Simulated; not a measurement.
# Ag2As2Ca2Ce2H4, PBE +U: a self-consistent calculation at fixed positions

Program: an electronic-structure code (development build), plane waves with its own PAW datasets. The cell is a stack of two films. It was generated, and needn't be a real material.

## Input

Lengths are in Å, energies in eV and positions fractional. Keys for the starting density, mixing and convergence are left out.

```yaml
crystal:
  lattice:
    - [4.113738, 0.014807, -0.012622]
    - [2.044045, -3.488133, -0.019558]
    - [-0.046383, 0.056215, 14.942038]
  atoms:
    - { symbol: Ag, position: [0.79961, 0.736179, 0.064522] }
    - { symbol: Ag, position: [0.118429, 0.160052, 0.329716] }
    - { symbol: As, position: [0.788306, 0.77554, 0.359159] }
    - { symbol: As, position: [0.144764, 0.112892, 0.054405] }
    - { symbol: Ca, position: [0.491324, 0.42007, 0.186768] }
    - { symbol: Ca, position: [0.390185, 0.487974, 0.495853] }
    - { symbol: Ce, position: [0.864696, 0.052452, 0.672946], spin: 1.0 }
    - { symbol: Ce, position: [0.309514, 0.365162, 0.855125], spin: 1.0 }
    - { symbol: H, position: [0.237744, 0.396702, 0.720902] }
    - { symbol: H, position: [0.602247, 0.68041, 0.907811] }
    - { symbol: H, position: [0.560785, 0.784502, 0.623224] }
    - { symbol: H, position: [0.941279, 0.05342, 0.812139] }
kpoints:
  mp_grid: { grid: [5, 5, 2], shift: [0.0, 0.5, 0.5] }
magnetization:
  spin_polarized: true
scf:
  occupations: { method: methfessel_paxton, width: 0.0635 }
hamiltonian:
  pseudopotentials: { kind: paw }
  xc: pbe
  hubbard:
    projectors: all-electron-ortho-atomic
    sites: [{ species: Ce, l: f, u: 2.81, j: 0.65 }]
basis:
  ecutwfc: 420
```

## Result

- Free energy: -41743.5149 eV per cell, -3478.6262 eV per atom (its zero depends on the PAW datasets)
- Energy extrapolated to zero smearing: -41743.5152 eV per cell
- Valence electrons: 116
- k-points at the start of the run: 25
- Spin: collinear
- Total spin moment of the cell: about 2.3 μB

Electrons near each atom are the smooth valence density's integral over a sphere (radii in Å: Ag 1.40, As 1.40, Ca 1.40, Ce 1.40, H 0.66). The spheres may overlap, only waves up to 11 Å⁻¹ are summed, and the values aren't ionic charges. The spin moments are the program's own, from other spheres that don't overlap.

| Atom | Electrons | Spin moment, μB |
|---|---|---|
| Ag 1 | 18.59 | -0.01 |
| Ag 2 | 18.50 | 0.00 |
| As 3 | 14.48 | 0.00 |
| As 4 | 14.56 | -0.01 |
| Ca 5 | 8.50 | 0.01 |
| Ca 6 | 8.44 | 0.03 |
| Ce 7 | 9.42 | 0.89 |
| Ce 8 | 9.32 | 0.86 |
| H 9 | 0.71 | 0.00 |
| H 10 | 0.64 | 0.00 |
| H 11 | 0.65 | 0.00 |
| H 12 | 0.70 | 0.00 |

Long-wave Fourier components of the smooth valence density, as its integral over the cell times exp(-iG·r), in electrons:

| h k l | d, Å | Re | Im |
|---|---|---|---|
| 0 0 1 | 14.941 | 8.83 | -26.9 |
| 0 0 2 | 7.471 | 3.93 | 2.79 |
| 0 0 3 | 4.981 | 25.6 | -26.2 |
| 0 0 4 | 3.735 | -17.2 | -32.7 |
| 1 0 0 | 3.557 | 14.0 | 0.73 |
| 1 1 0 | 3.534 | -15.0 | -2.58 |
| 0 1 0 | 3.495 | 6.13 | -3.05 |
| 1 0 -1 | 3.461 | 0.96 | 8.24 |
| 1 0 1 | 3.459 | 5.66 | -6.81 |
| 1 1 -1 | 3.446 | 3.11 | -17.9 |
| 1 1 1 | 3.432 | -24.8 | 7.23 |
| 0 1 -1 | 3.409 | -1.58 | 5.38 |
| 0 1 1 | 3.398 | 4.43 | -0.99 |
| 1 0 -2 | 3.213 | -8.97 | -2.45 |

This state isn't known to be the ground state. An open f shell has many self-consistent states, and a run often ends in a higher one.
